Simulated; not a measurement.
# As2Fe2Li2, LDA with spin-orbit coupling: a self-consistent calculation at fixed positions

Program: an electronic-structure code (development build), plane waves with its own PAW datasets. The cell is strained, with displaced atoms. It was generated, and needn't be a real material.

## Input

Lengths are in Å, energies in eV and positions fractional. Keys for the starting density, mixing and convergence are left out.

```yaml
crystal:
  lattice:
    - [3.822995, -0.011638, 0.040558]
    - [-0.011638, 3.745667, -0.038729]
    - [0.067977, -0.064912, 6.152228]
  atoms:
    - { symbol: As, position: [0.254029, 0.255359, 0.186134] }
    - { symbol: As, position: [0.81235, 0.778528, 0.76434] }
    - { symbol: Fe, position: [0.745037, 0.214224, 0.972928], spin: 4, spin_axis: [0.01105, -0.01055, 0.99988] }
    - { symbol: Fe, position: [0.297026, 0.728864, 0.99292], spin: 4, spin_axis: [0.01105, -0.01055, 0.99988] }
    - { symbol: Li, position: [0.265342, 0.26923, 0.672854] }
    - { symbol: Li, position: [0.747265, 0.711251, 0.379458] }
kpoints:
  mp_grid: { grid: [5, 5, 3], shift: [0.5, 0.5, 0.0] }
magnetization:
  noncollinear: true
  spin_orbit: true
scf:
  occupations: { method: fermi_dirac }
hamiltonian:
  pseudopotentials: { kind: paw_fr }
  xc: lda
basis:
  ecutwfc: 420
```

## Result

- Free energy: -18793.4196 eV per cell, -3132.2366 eV per atom (its zero depends on the PAW datasets)
- Energy extrapolated to zero smearing: -18793.3595 eV per cell
- Valence electrons: 68
- k-points at the start of the run: 75
- Spin: spinor wavefunctions, with every site's spin moment under 0.01 μB

Electrons near each atom are the smooth valence density's integral over a sphere (radii in Å: As 1.40, Fe 1.40, Li 1.40). The spheres may overlap, only waves up to 11 Å⁻¹ are summed, and the values aren't ionic charges.

| Atom | Electrons |
|---|---|
| As 1 | 14.61 |
| As 2 | 14.67 |
| Fe 3 | 16.43 |
| Fe 4 | 16.33 |
| Li 5 | 2.89 |
| Li 6 | 2.72 |

Long-wave Fourier components of the smooth valence density, as its integral over the cell times exp(-iG·r), in electrons:

| h k l | d, Å | Re | Im |
|---|---|---|---|
| 0 0 1 | 6.150 | 32.6 | 4.68 |
| 1 0 0 | 3.822 | -0.27 | -0.30 |
| 0 1 0 | 3.745 | 2.06 | -0.01 |
| 1 0 1 | 3.278 | -21.7 | 0.50 |
| 0 1 -1 | 3.229 | 17.1 | -6.01 |
| 1 0 -1 | 3.216 | 14.4 | -7.30 |
| 0 1 1 | 3.170 | -13.9 | -0.62 |
| 0 0 2 | 3.075 | 4.34 | -0.30 |
| 1 -1 0 | 2.683 | 1.62 | 4.31 |
| 1 1 0 | 2.667 | 0.40 | 6.54 |
| 1 -1 1 | 2.487 | -15.7 | 5.02 |
| 1 1 1 | 2.447 | 12.2 | 4.13 |
| 1 1 -1 | 2.447 | 22.5 | -0.76 |
| 1 -1 -1 | 2.432 | -17.6 | 7.42 |

This state isn't known to be the ground state.
